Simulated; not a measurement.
# O3MnCa, a composed functional: a self-consistent calculation at fixed positions

Program: an electronic-structure code (development build), plane waves with its own PAW datasets. The cell is a known structure type with other elements put in, at an estimated volume. It was generated, and needn't be a real material.

## Input

Lengths are in Å, energies in eV and positions fractional. Keys for the starting density, mixing and convergence are left out.

```yaml
crystal:
  lattice:
    - [3.975459, 0.0, 0.0]
    - [0.0, 3.975459, 0.0]
    - [0.0, 0.0, 3.975459]
  atoms:
    - { symbol: O, position: [0.5, 0.5, 0.0] }
    - { symbol: O, position: [0.0, 0.5, 0.5] }
    - { symbol: O, position: [0.5, 0.0, 0.5] }
    - { symbol: Mn, position: [0.5, 0.5, 0.5], spin: 4.5 }
    - { symbol: Ca, position: [0.0, 0.0, 0.0] }
kpoints:
  mp_grid: { grid: [3, 3, 3], shift: [0, 0, 0] }
magnetization:
  spin_polarized: true
scf:
  occupations: { method: gaussian, width: 0.0545 }
hamiltonian:
  pseudopotentials: { kind: paw }
  xc:
    exchange: pbe
    correlation: pbe
    exx: { coeff: 0.183, omega: 0.121 }
basis:
  ecutwfc: 420
```

## Result

The hybrid ran on the mesh above. Its free energy and density were then corrected to a 5×5×5 mesh, by adding the change that a PBE run showed between the two meshes.

- Free energy: -7420.0179 eV per cell, -1484.0036 eV per atom (its zero depends on the PAW datasets)
- Valence electrons: 43
- Spin: collinear
- Total spin moment of the cell: about 3.2 μB

Electrons near each atom are the smooth valence density's integral over a sphere (radii in Å: O 0.95, Mn 1.40, Ca 1.40). The spheres may overlap, only waves up to 11 Å⁻¹ are summed, and the values aren't ionic charges. The spin moments are the program's own, from other spheres that don't overlap.

| Atom | Electrons | Spin moment, μB |
|---|---|---|
| O 1 | 5.63 | 0.14 |
| O 2 | 5.65 | 0.04 |
| O 3 | 5.63 | 0.14 |
| Mn 4 | 14.92 | 2.93 |
| Ca 5 | 8.24 | 0.00 |

Long-wave Fourier components of the smooth valence density, as its integral over the cell times exp(-iG·r), in electrons:

| h k l | d, Å | Re | Im |
|---|---|---|---|
| 0 0 1 | 3.975 | -10.1 | 0.00 |
| 0 1 0 | 3.975 | -10.1 | 0.00 |
| 1 0 0 | 3.975 | -9.96 | 0.00 |
| 0 1 1 | 2.811 | 10.6 | 0.00 |
| 0 1 -1 | 2.811 | 10.6 | 0.00 |
| 1 0 1 | 2.811 | 10.6 | 0.00 |
| 1 0 -1 | 2.811 | 10.6 | 0.00 |
| 1 1 0 | 2.811 | 10.6 | 0.00 |
| 1 -1 0 | 2.811 | 10.6 | 0.00 |
| 1 1 1 | 2.295 | 6.60 | 0.00 |
| 1 1 -1 | 2.295 | 6.60 | 0.00 |
| 1 -1 1 | 2.295 | 6.60 | 0.00 |
| 1 -1 -1 | 2.295 | 6.60 | 0.00 |
| 0 0 2 | 1.988 | 19.8 | 0.00 |

This state isn't known to be the ground state.
